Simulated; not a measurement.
# Zr2Ni4, a composed functional: a self-consistent calculation at fixed positions

Program: an electronic-structure code (development build), plane waves with its own PAW datasets. The cell is a known structure type with other elements put in, then strained and with its atoms displaced. It was generated, and needn't be a real material.

## Input

Lengths are in Å, energies in eV and positions fractional. Keys for the starting density, mixing and convergence are left out.

```yaml
crystal:
  lattice:
    - [-0.006085, 3.409494, 3.369883]
    - [3.435782, 0.115517, 3.248281]
    - [3.467049, 3.319158, 0.084251]
  atoms:
    - { symbol: Zr, position: [0.044508, 0.958296, 0.048814] }
    - { symbol: Zr, position: [0.26092, 0.257174, 0.269658] }
    - { symbol: Ni, position: [0.579229, 0.666327, 0.662486] }
    - { symbol: Ni, position: [0.138805, 0.576174, 0.620949] }
    - { symbol: Ni, position: [0.61706, 0.59954, 0.120558] }
    - { symbol: Ni, position: [0.606735, 0.106562, 0.63459] }
kpoints:
  mp_grid: { grid: [5, 5, 5], shift: [0.5, 0.5, 0.5] }
magnetization:
  spin_polarized: false
scf:
  occupations: { method: fermi_dirac }
  lower_state_search: "off"
hamiltonian:
  pseudopotentials: { kind: paw }
  xc: { exchange: r2scan, correlation: pbe }
basis:
  ecutwfc: 500
```

## Result

- Free energy: -31767.3921 eV per cell, -5294.5654 eV per atom (its zero depends on the PAW datasets)
- Energy extrapolated to zero smearing: -31767.3141 eV per cell
- Valence electrons: 96
- k-points at the start of the run: 63
- Spin: not polarised

Electrons near each atom are the smooth valence density's integral over a sphere (radii in Å: Zr 1.40, Ni 1.38). The spheres may overlap, only waves up to 11 Å⁻¹ are summed, and the values aren't ionic charges.

| Atom | Electrons |
|---|---|
| Zr 1 | 10.56 |
| Zr 2 | 10.48 |
| Ni 3 | 18.56 |
| Ni 4 | 18.39 |
| Ni 5 | 18.51 |
| Ni 6 | 18.53 |

Long-wave Fourier components of the smooth valence density, as its integral over the cell times exp(-iG·r), in electrons:

| h k l | d, Å | Re | Im |
|---|---|---|---|
| 1 0 0 | 3.943 | -19.9 | 5.34 |
| 1 1 1 | 3.933 | -2.55 | -25.1 |
| 0 0 1 | 3.795 | -11.6 | 14.3 |
| 0 1 0 | 3.749 | -14.3 | 13.8 |
| 0 1 1 | 3.454 | -5.59 | 3.13 |
| 1 0 1 | 3.302 | 0.32 | -2.43 |
| 1 1 0 | 3.262 | -2.94 | 0.23 |
| 2 1 1 | 2.397 | 6.88 | 0.09 |
| 1 1 2 | 2.396 | 8.59 | 2.43 |
| 1 0 -1 | 2.385 | 6.89 | 9.49 |
| 1 -1 0 | 2.377 | 6.98 | 7.19 |
| 1 2 1 | 2.358 | 7.26 | 11.4 |
| 0 1 -1 | 2.251 | 6.97 | 1.77 |
| 1 -1 -1 | 2.078 | 28.8 | 10.3 |

This state isn't known to be the ground state.
